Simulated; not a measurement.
# Bi6Ir8, PBEsol: a self-consistent calculation at fixed positions

Program: an electronic-structure code (development build), plane waves with its own PAW datasets. The cell is a known structure type with other elements put in, then strained and with its atoms displaced. It was generated, and needn't be a real material.

## Input

Lengths are in Å, energies in eV and positions fractional. Keys for the starting density, mixing and convergence are left out.

```yaml
crystal:
  lattice:
    - [-4.225051, 4.527489, 4.431527]
    - [4.460662, -4.444797, 4.584446]
    - [4.236375, 4.456122, -4.348836]
  atoms:
    - { symbol: Bi, position: [0.252764, 0.62538, 0.384299] }
    - { symbol: Bi, position: [0.374706, 0.241792, 0.602982] }
    - { symbol: Bi, position: [0.74377, 0.881678, 0.106804] }
    - { symbol: Bi, position: [0.131852, 0.779302, 0.884637] }
    - { symbol: Bi, position: [0.629741, 0.357387, 0.253508] }
    - { symbol: Bi, position: [0.859293, 0.113519, 0.761826] }
    - { symbol: Ir, position: [0.15103, 0.126283, 0.128576] }
    - { symbol: Ir, position: [0.841623, 0.510949, 0.019327] }
    - { symbol: Ir, position: [0.500397, 0.003238, 0.36734] }
    - { symbol: Ir, position: [0.009077, 0.866272, 0.526503] }
    - { symbol: Ir, position: [0.365289, 0.5132, 0.002161] }
    - { symbol: Ir, position: [0.641705, 0.658984, 0.66021] }
    - { symbol: Ir, position: [0.010445, 0.355823, 0.486995] }
    - { symbol: Ir, position: [0.468105, 0.972788, 0.830502] }
kpoints:
  mp_grid: { grid: [3, 3, 3], shift: [0.5, 0.5, 0.0] }
magnetization:
  spin_polarized: false
scf:
  occupations: { method: methfessel_paxton, width: 0.0265 }
  lower_state_search: "off"
hamiltonian:
  pseudopotentials: { kind: paw }
  xc: pbesol
basis:
  ecutwfc: 420
```

## Result

- Free energy: -167826.4856 eV per cell, -11987.6061 eV per atom (its zero depends on the PAW datasets)
- Energy extrapolated to zero smearing: -167826.4855 eV per cell
- Valence electrons: 226
- k-points at the start of the run: 14
- Spin: not polarised

Electrons near each atom are the smooth valence density's integral over a sphere (radii in Å: Bi 1.40, Ir 1.40). The spheres may overlap, only waves up to 11 Å⁻¹ are summed, and the values aren't ionic charges.

| Atom | Electrons |
|---|---|
| Bi 1 | 12.72 |
| Bi 2 | 12.72 |
| Bi 3 | 12.71 |
| Bi 4 | 12.80 |
| Bi 5 | 12.68 |
| Bi 6 | 12.70 |
| Ir 7 | 15.71 |
| Ir 8 | 15.53 |
| Ir 9 | 15.65 |
| Ir 10 | 15.56 |
| Ir 11 | 15.50 |
| Ir 12 | 15.62 |
| Ir 13 | 15.58 |
| Ir 14 | 15.68 |

Long-wave Fourier components of the smooth valence density, as its integral over the cell times exp(-iG·r), in electrons:

| h k l | d, Å | Re | Im |
|---|---|---|---|
| 0 1 0 | 6.425 | 8.08 | 5.01 |
| 1 0 0 | 6.418 | -3.98 | -3.28 |
| 0 1 -1 | 6.302 | 8.78 | -1.97 |
| 0 0 1 | 6.250 | 0.17 | 2.77 |
| 1 -1 0 | 6.239 | 0.48 | -2.48 |
| 1 0 -1 | 6.093 | 0.69 | 5.17 |
| 1 1 -1 | 4.503 | 4.14 | -7.44 |
| 1 -1 1 | 4.491 | 3.99 | 2.33 |
| 1 -1 -1 | 4.344 | 7.53 | -6.57 |
| 1 1 0 | 3.745 | -6.58 | -1.60 |
| 1 0 1 | 3.706 | -6.72 | 5.51 |
| 0 2 -1 | 3.696 | 17.0 | 3.41 |
| 0 1 1 | 3.665 | -16.7 | 14.8 |
| 1 -2 1 | 3.656 | 9.59 | -6.43 |

This state isn't known to be the ground state.
